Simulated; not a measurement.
# NiCl2, a composed functional: a self-consistent calculation at fixed positions

Program: an electronic-structure code (development build), plane waves with its own PAW datasets. The cell is a known structure type with other elements put in, at an estimated volume. It was generated, and needn't be a real material.

## Input

Lengths are in Å, energies in eV and positions fractional. Keys for the starting density, mixing and convergence are left out.

```yaml
crystal:
  lattice:
    - [3.649233, 0.0, 0.0]
    - [-1.824617, 3.160329, 0.0]
    - [0.0, -2.106883, 5.765244]
  atoms:
    - { symbol: Ni, position: [0.0, 0.0, 0.0], spin: 2.0 }
    - { symbol: Cl, position: [0.25, 0.5, 0.75] }
    - { symbol: Cl, position: [0.75, 0.5, 0.25] }
kpoints:
  mp_grid: { grid: [6, 6, 3], shift: [0, 0, 0] }
magnetization:
  spin_polarized: true
scf:
  occupations: { method: fermi_dirac }
hamiltonian:
  pseudopotentials: { kind: paw }
  xc: { exchange: pbesol, correlation: pbesol, exx: { coeff: 0.367 } }
basis:
  ecutwfc: 420
```

## Result

- Free energy: -7960.8113 eV per cell, -2653.6038 eV per atom (its zero depends on the PAW datasets)
- Energy extrapolated to zero smearing: -7960.8113 eV per cell
- Valence electrons: 32
- k-points at the start of the run: 34
- Spin: collinear
- Total spin moment of the cell: about 2.0 μB

Electrons near each atom are the smooth valence density's integral over a sphere (radii in Å: Ni 1.38, Cl 1.28). The spheres may overlap, only waves up to 11 Å⁻¹ are summed, and the values aren't ionic charges. The spin moments are the program's own, from other spheres that don't overlap.

| Atom | Electrons | Spin moment, μB |
|---|---|---|
| Ni 1 | 16.79 | 1.79 |
| Cl 2 | 6.21 | 0.10 |
| Cl 3 | 6.21 | 0.10 |

Long-wave Fourier components of the smooth valence density, as its integral over the cell times exp(-iG·r), in electrons:

| h k l | d, Å | Re | Im |
|---|---|---|---|
| 0 0 1 | 5.765 | 16.2 | 0.00 |
| 0 1 -1 | 3.109 | 13.6 | 0.00 |
| 1 0 0 | 3.109 | 13.6 | 0.00 |
| 1 -1 0 | 3.109 | 13.6 | 0.00 |
| 0 1 0 | 2.968 | 6.42 | 0.00 |
| 1 0 -1 | 2.968 | 6.42 | 0.00 |
| 1 -1 1 | 2.968 | 6.42 | 0.00 |
| 0 0 2 | 2.883 | 6.59 | 0.00 |
| 0 1 -2 | 2.551 | 17.6 | 0.00 |
| 1 0 1 | 2.551 | 17.6 | 0.00 |
| 1 -1 -1 | 2.551 | 17.6 | 0.00 |
| 0 1 1 | 2.333 | 11.6 | 0.00 |
| 1 0 -2 | 2.333 | 11.6 | 0.00 |
| 1 -1 2 | 2.333 | 11.6 | 0.00 |

This state isn't known to be the ground state.
